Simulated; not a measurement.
# Si2ThOs2, LDA: a self-consistent calculation at fixed positions

Program: an electronic-structure code (development build), plane waves with its own PAW datasets. The cell is strained, with displaced atoms. It was generated, and needn't be a real material.

## Input

Lengths are in Å, energies in eV and positions fractional. Keys for the starting density, mixing and convergence are left out.

```yaml
crystal:
  lattice:
    - [0.118309, 4.107884, -0.01344]
    - [4.059761, 0.118309, -0.058055]
    - [2.157001, 2.128831, -4.914692]
  atoms:
    - { symbol: Si, position: [0.311787, 0.34138, 0.260535] }
    - { symbol: Si, position: [0.561054, 0.541457, 0.726361] }
    - { symbol: Th, position: [0.960937, 0.026773, 0.956642] }
    - { symbol: Os, position: [0.769143, 0.149542, 0.510632] }
    - { symbol: Os, position: [0.286885, 0.810277, 0.44339] }
kpoints:
  mp_grid: { grid: [5, 5, 4], shift: [0.5, 0.0, 0.0] }
magnetization:
  spin_polarized: false
scf:
  occupations: { method: fermi_dirac, width: 0.0481 }
  lower_state_search: "off"
hamiltonian:
  pseudopotentials: { kind: paw }
  xc: lda
basis:
  ecutwfc: 420
```

## Result

- Free energy: -36326.3056 eV per cell, -7265.2611 eV per atom (its zero depends on the PAW datasets)
- Energy extrapolated to zero smearing: -36326.2973 eV per cell
- Valence electrons: 52
- k-points at the start of the run: 51
- Spin: not polarised

Electrons near each atom are the smooth valence density's integral over a sphere (radii in Å: Si 1.40, Th 1.40, Os 1.40). The spheres may overlap, only waves up to 11 Å⁻¹ are summed, and the values aren't ionic charges.

| Atom | Electrons |
|---|---|
| Si 1 | 5.10 |
| Si 2 | 4.40 |
| Th 3 | 8.74 |
| Os 4 | 15.62 |
| Os 5 | 15.71 |

Long-wave Fourier components of the smooth valence density, as its integral over the cell times exp(-iG·r), in electrons:

| h k l | d, Å | Re | Im |
|---|---|---|---|
| 0 0 1 | 4.877 | -18.0 | -1.58 |
| 1 0 1 | 3.789 | -0.61 | 2.00 |
| 0 1 1 | 3.781 | -2.20 | -1.90 |
| 1 0 0 | 3.775 | 1.88 | 0.60 |
| 0 1 0 | 3.707 | 13.4 | -0.69 |
| 1 1 1 | 2.970 | -12.1 | 1.42 |
| 1 -1 0 | 2.804 | -9.80 | 6.00 |
| 0 1 2 | 2.572 | 4.72 | 2.03 |
| 1 1 2 | 2.565 | 16.5 | 4.63 |
| 1 0 2 | 2.555 | 8.25 | 2.95 |
| 1 0 -1 | 2.542 | 7.25 | -0.95 |
| 1 1 0 | 2.510 | 15.0 | -0.43 |
| 0 1 -1 | 2.502 | -6.69 | -0.54 |
| 1 -1 -1 | 2.447 | 14.5 | -5.70 |

This state isn't known to be the ground state.
